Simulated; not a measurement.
# B3LiCa4N6, a composed functional: a self-consistent calculation at fixed positions

Program: an electronic-structure code (development build), plane waves with its own PAW datasets. The cell is disordered. It was generated, and needn't be a real material.

## Input

Lengths are in Å, energies in eV and positions fractional. Keys for the starting density, mixing and convergence are left out.

```yaml
crystal:
  lattice:
    - [6.828848, 0.715106, -0.432871]
    - [-1.279665, 5.616126, 0.951479]
    - [-0.670321, -0.87722, 5.17021]
  atoms:
    - { symbol: B, position: [0.128935, 0.027938, 0.14064] }
    - { symbol: B, position: [0.83437, 0.313069, 0.630099] }
    - { symbol: B, position: [0.819398, 0.915269, 0.452808] }
    - { symbol: Li, position: [0.277599, 0.928707, 0.812207] }
    - { symbol: Ca, position: [0.46026, 0.602866, 0.186533] }
    - { symbol: Ca, position: [0.487883, 0.102985, 0.407424] }
    - { symbol: Ca, position: [0.214476, 0.417946, 0.633943] }
    - { symbol: Ca, position: [0.756863, 0.953831, 0.928637] }
    - { symbol: "N", position: [0.829227, 0.564305, 0.381168] }
    - { symbol: "N", position: [0.125352, 0.803474, 0.418078] }
    - { symbol: "N", position: [0.86739, 0.403464, 0.985676] }
    - { symbol: "N", position: [0.092633, 0.616509, 0.001849] }
    - { symbol: "N", position: [0.982274, 0.713814, 0.674247] }
    - { symbol: "N", position: [0.881692, 0.242803, 0.293796] }
kpoints:
  mp_grid: { grid: [3, 3, 4], shift: [0.5, 0.0, 0.5] }
magnetization:
  spin_polarized: false
scf:
  occupations: { method: gaussian, width: 0.0293 }
  lower_state_search: "off"
hamiltonian:
  pseudopotentials: { kind: paw }
  xc: { exchange: { slater: 0.74, pbe: 0.26 }, correlation: vwn5 }
basis:
  ecutwfc: 420
```

## Result

- Free energy: -10069.8738 eV per cell, -719.2767 eV per atom (its zero depends on the PAW datasets)
- Energy extrapolated to zero smearing: -10069.8712 eV per cell
- Valence electrons: 82
- k-points at the start of the run: 18
- Spin: not polarised

Electrons near each atom are the smooth valence density's integral over a sphere (radii in Å: B 1.15, Li 1.40, Ca 1.40, N 1.02). The spheres may overlap, only waves up to 11 Å⁻¹ are summed, and the values aren't ionic charges.

| Atom | Electrons |
|---|---|
| B 1 | 2.28 |
| B 2 | 2.48 |
| B 3 | 2.37 |
| Li 4 | 2.96 |
| Ca 5 | 8.54 |
| Ca 6 | 8.66 |
| Ca 7 | 8.53 |
| Ca 8 | 8.60 |
| N 9 | 4.50 |
| N 10 | 4.50 |
| N 11 | 4.44 |
| N 12 | 4.46 |
| N 13 | 4.57 |
| N 14 | 4.53 |

Long-wave Fourier components of the smooth valence density, as its integral over the cell times exp(-iG·r), in electrons:

| h k l | d, Å | Re | Im |
|---|---|---|---|
| 1 0 0 | 6.681 | 9.48 | 2.83 |
| 0 1 0 | 5.790 | -3.80 | 4.30 |
| 0 0 1 | 5.175 | -4.42 | -5.99 |
| 1 -1 0 | 4.674 | -10.2 | 3.02 |
| 1 0 -1 | 4.564 | -1.89 | -3.11 |
| 1 1 0 | 4.128 | -2.76 | 9.78 |
| 0 1 1 | 3.861 | -0.64 | 5.21 |
| 0 1 -1 | 3.856 | 0.29 | 4.18 |
| 1 -1 -1 | 3.745 | 4.13 | 9.76 |
| 1 0 1 | 3.740 | 4.52 | 13.5 |
| 1 1 -1 | 3.442 | 16.1 | 4.41 |
| 2 0 0 | 3.341 | -1.36 | 6.97 |
| 1 -1 1 | 3.245 | -0.30 | 9.41 |
| 2 0 -1 | 3.109 | -8.02 | 12.2 |

This state isn't known to be the ground state.
